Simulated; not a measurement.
# S2C6, r2SCAN: a self-consistent calculation at fixed positions

Program: an electronic-structure code (development build), plane waves with its own PAW datasets. The cell is a known structure type with other elements put in, at an estimated volume, with no exact symmetry. It was generated, and needn't be a real material.

## Input

Lengths are in Å, energies in eV and positions fractional. Keys for the starting density, mixing and convergence are left out.

```yaml
crystal:
  lattice:
    - [4.1977175, -0.00884892, -0.00143664]
    - [-0.00884892, 4.19550752, 0.00138461]
    - [-0.00143664, 0.00138461, 4.19634889]
  atoms:
    - { symbol: S, position: [0.996504, 0.979007, 0.01286] }
    - { symbol: S, position: [0.498331, 0.495278, 0.524858] }
    - { symbol: C, position: [0.254107, 0.010165, 0.491438] }
    - { symbol: C, position: [0.4878, 0.756869, 0.995409] }
    - { symbol: C, position: [0.754276, 0.0229, 0.488858] }
    - { symbol: C, position: [0.494101, 0.269243, 0.994323] }
    - { symbol: C, position: [0.994373, 0.493537, 0.734609] }
    - { symbol: C, position: [0.014578, 0.486124, 0.222328] }
kpoints:
  mp_grid: { grid: [4, 4, 4], shift: [0.5, 0.0, 0.0] }
magnetization:
  spin_polarized: false
scf:
  occupations: { method: fermi_dirac }
  lower_state_search: "off"
hamiltonian:
  pseudopotentials: { kind: paw }
  xc: r2scan
basis:
  ecutwfc: 500
```

## Result

- Free energy: -3289.5313 eV per cell, -411.1914 eV per atom (its zero depends on the PAW datasets)
- Energy extrapolated to zero smearing: -3289.4866 eV per cell
- Valence electrons: 36
- k-points at the start of the run: 32
- Spin: not polarised

Electrons near each atom are the smooth valence density's integral over a sphere (radii in Å: S 1.32, C 1.06). The spheres may overlap, only waves up to 11 Å⁻¹ are summed, and the values aren't ionic charges.

| Atom | Electrons |
|---|---|
| S 1 | 5.34 |
| S 2 | 5.36 |
| C 3 | 3.27 |
| C 4 | 3.30 |
| C 5 | 3.28 |
| C 6 | 3.29 |
| C 7 | 3.30 |
| C 8 | 3.28 |

Long-wave Fourier components of the smooth valence density, as its integral over the cell times exp(-iG·r), in electrons:

| h k l | d, Å | Re | Im |
|---|---|---|---|
| 1 0 0 | 4.198 | 0.00 | -0.44 |
| 0 0 1 | 4.196 | 0.25 | 0.14 |
| 0 1 0 | 4.196 | -0.26 | -0.55 |
| 1 -1 0 | 2.974 | 0.46 | 0.08 |
| 1 0 -1 | 2.969 | 0.85 | 0.46 |
| 0 1 1 | 2.968 | 0.12 | -0.04 |
| 1 0 1 | 2.967 | 0.42 | -0.86 |
| 0 1 -1 | 2.966 | 0.28 | 1.67 |
| 1 1 0 | 2.961 | 0.89 | 0.28 |
| 1 -1 -1 | 2.427 | -0.22 | -0.16 |
| 1 -1 1 | 2.425 | 0.37 | 0.02 |
| 1 1 -1 | 2.420 | -0.22 | 0.09 |
| 1 1 1 | 2.419 | 0.09 | 0.30 |
| 2 0 0 | 2.099 | 4.37 | 0.33 |

This state isn't known to be the ground state.
